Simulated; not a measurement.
# Yb4Pt4, r2SCAN +U: a self-consistent calculation at fixed positions

Program: an electronic-structure code (development build), plane waves with its own PAW datasets. The cell matches entry 1523928 of the Crystallography Open Database, at 0.971 times its volume per atom.

## Input

Lengths are in Å, energies in eV and positions fractional. Keys for the starting density, mixing and convergence are left out.

```yaml
crystal:
  lattice:
    - [6.73917614, 0.0, 0.0]
    - [0.0, 4.37328462, 0.0]
    - [0.0, 0.0, 5.43887661]
  atoms:
    - { symbol: Yb, position: [0.185, 0.25, 0.144], spin: 1.0 }
    - { symbol: Yb, position: [0.315, 0.75, 0.644], spin: 1.0 }
    - { symbol: Yb, position: [0.685, 0.25, 0.356], spin: 1.0 }
    - { symbol: Yb, position: [0.815, 0.75, 0.856], spin: 1.0 }
    - { symbol: Pt, position: [0.04, 0.25, 0.653], spin: 0.0 }
    - { symbol: Pt, position: [0.46, 0.75, 0.153], spin: 0.0 }
    - { symbol: Pt, position: [0.54, 0.25, 0.847], spin: 0.0 }
    - { symbol: Pt, position: [0.96, 0.75, 0.347], spin: 0.0 }
kpoints:
  mp_grid: { grid: [3, 4, 4], shift: [0.5, 0.5, 0.0] }
magnetization:
  spin_polarized: true
scf:
  occupations: { method: fermi_dirac }
hamiltonian:
  pseudopotentials: { kind: paw }
  xc: r2scan
  hubbard:
    projectors: all-electron-ortho-atomic
    sites: [{ species: Yb, l: f, u_eff: 3.22 }]
basis:
  ecutwfc: 500
```

## Result

- Free energy: -105378.0225 eV per cell, -13172.2528 eV per atom (its zero depends on the PAW datasets)
- Energy extrapolated to zero smearing: -105377.8799 eV per cell
- Valence electrons: 168
- k-points at the start of the run: 12
- Spin: collinear
- Total spin moment of the cell: about 1.7 μB

Electrons near each atom are the smooth valence density's integral over a sphere (radii in Å: Yb 1.40, Pt 1.40). The spheres may overlap, only waves up to 11 Å⁻¹ are summed, and the values aren't ionic charges. The spin moments are the program's own, from other spheres that don't overlap.

| Atom | Electrons | Spin moment, μB |
|---|---|---|
| Yb 1 | 22.19 | 0.44 |
| Yb 2 | 22.19 | 0.44 |
| Yb 3 | 22.19 | 0.44 |
| Yb 4 | 22.19 | 0.44 |
| Pt 5 | 17.20 | 0.00 |
| Pt 6 | 17.20 | 0.00 |
| Pt 7 | 17.20 | 0.00 |
| Pt 8 | 17.20 | 0.00 |

Long-wave Fourier components of the smooth valence density, as its integral over the cell times exp(-iG·r), in electrons:

| h k l | d, Å | Re | Im |
|---|---|---|---|
| 1 0 1 | 4.232 | -11.8 | 0.00 |
| 1 0 -1 | 4.232 | -11.8 | 0.00 |
| 0 1 1 | 3.408 | -15.4 | 0.00 |
| 0 1 -1 | 3.408 | 15.4 | 0.00 |
| 2 0 0 | 3.370 | -5.70 | 0.00 |
| 1 1 1 | 3.041 | -31.3 | 0.00 |
| 1 1 -1 | 3.041 | -31.3 | 0.00 |
| 1 -1 1 | 3.041 | 31.3 | 0.00 |
| 1 -1 -1 | 3.041 | 31.3 | 0.00 |
| 2 0 1 | 2.864 | -20.1 | 0.00 |
| 2 0 -1 | 2.864 | 20.1 | 0.00 |
| 0 0 2 | 2.719 | -28.5 | 0.00 |
| 2 1 0 | 2.669 | -63.2 | 0.00 |
| 2 -1 0 | 2.669 | 63.2 | 0.00 |

This state isn't known to be the ground state.
